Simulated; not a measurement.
# Pt4In4Cl4, a composed functional: a self-consistent calculation at fixed positions

Program: an electronic-structure code (development build), plane waves with its own PAW datasets. The cell is a known structure type with other elements put in, then strained and with its atoms displaced. It was generated, and needn't be a real material.

## Input

Lengths are in Å, energies in eV and positions fractional. Keys for the starting density, mixing and convergence are left out.

```yaml
crystal:
  lattice:
    - [7.157852, 0.127783, -0.060153]
    - [0.07674, 4.410074, -0.067598]
    - [-0.069044, -0.129196, 8.043716]
  atoms:
    - { symbol: Pt, position: [0.266509, 0.216857, 0.369387] }
    - { symbol: Pt, position: [0.225774, 0.735762, 0.876755] }
    - { symbol: Pt, position: [0.772956, 0.240311, 0.119096] }
    - { symbol: Pt, position: [0.708298, 0.751563, 0.623505] }
    - { symbol: In, position: [0.160442, 0.222347, 0.06654] }
    - { symbol: In, position: [0.341045, 0.760856, 0.566134] }
    - { symbol: In, position: [0.661691, 0.250295, 0.44254] }
    - { symbol: In, position: [0.833583, 0.742657, 0.933004] }
    - { symbol: Cl, position: [0.026552, 0.234453, 0.674559] }
    - { symbol: Cl, position: [0.440253, 0.743304, 0.176307] }
    - { symbol: Cl, position: [0.522616, 0.240392, 0.816643] }
    - { symbol: Cl, position: [0.965469, 0.751919, 0.303112] }
kpoints:
  mp_grid: { grid: [3, 4, 3], shift: [0.0, 0.0, 0.5] }
magnetization:
  spin_polarized: false
scf:
  occupations: { method: fermi_dirac }
  lower_state_search: "off"
hamiltonian:
  pseudopotentials: { kind: paw }
  xc: { exchange: pbe, correlation: lyp }
basis:
  ecutwfc: 420
```

## Result

- Free energy: -76736.3915 eV per cell, -6394.6993 eV per atom (its zero depends on the PAW datasets)
- Energy extrapolated to zero smearing: -76736.2714 eV per cell
- Valence electrons: 152
- k-points at the start of the run: 19
- Spin: not polarised

Electrons near each atom are the smooth valence density's integral over a sphere (radii in Å: Pt 1.40, In 1.40, Cl 1.28). The spheres may overlap, only waves up to 11 Å⁻¹ are summed, and the values aren't ionic charges.

| Atom | Electrons |
|---|---|
| Pt 1 | 16.91 |
| Pt 2 | 16.89 |
| Pt 3 | 16.88 |
| Pt 4 | 16.98 |
| In 5 | 11.52 |
| In 6 | 11.51 |
| In 7 | 11.48 |
| In 8 | 11.49 |
| Cl 9 | 6.14 |
| Cl 10 | 6.15 |
| Cl 11 | 6.15 |
| Cl 12 | 6.14 |

Long-wave Fourier components of the smooth valence density, as its integral over the cell times exp(-iG·r), in electrons:

| h k l | d, Å | Re | Im |
|---|---|---|---|
| 0 0 1 | 8.040 | 1.01 | 0.20 |
| 1 0 0 | 7.154 | -1.20 | -1.19 |
| 1 0 -1 | 5.388 | 20.5 | 2.06 |
| 1 0 1 | 5.302 | 16.8 | -3.14 |
| 0 1 0 | 4.406 | 5.18 | 0.43 |
| 0 0 2 | 4.020 | 13.7 | -1.87 |
| 0 1 -1 | 3.916 | 32.4 | 3.23 |
| 0 1 1 | 3.815 | -35.6 | -2.85 |
| 1 1 0 | 3.812 | 1.25 | -4.85 |
| 1 -1 0 | 3.695 | -0.58 | -0.73 |
| 2 0 0 | 3.577 | -46.9 | -1.95 |
| 1 0 -2 | 3.529 | -26.0 | 1.22 |
| 1 1 -1 | 3.492 | 11.6 | 4.17 |
| 1 0 2 | 3.481 | 23.9 | 4.16 |

This state isn't known to be the ground state.
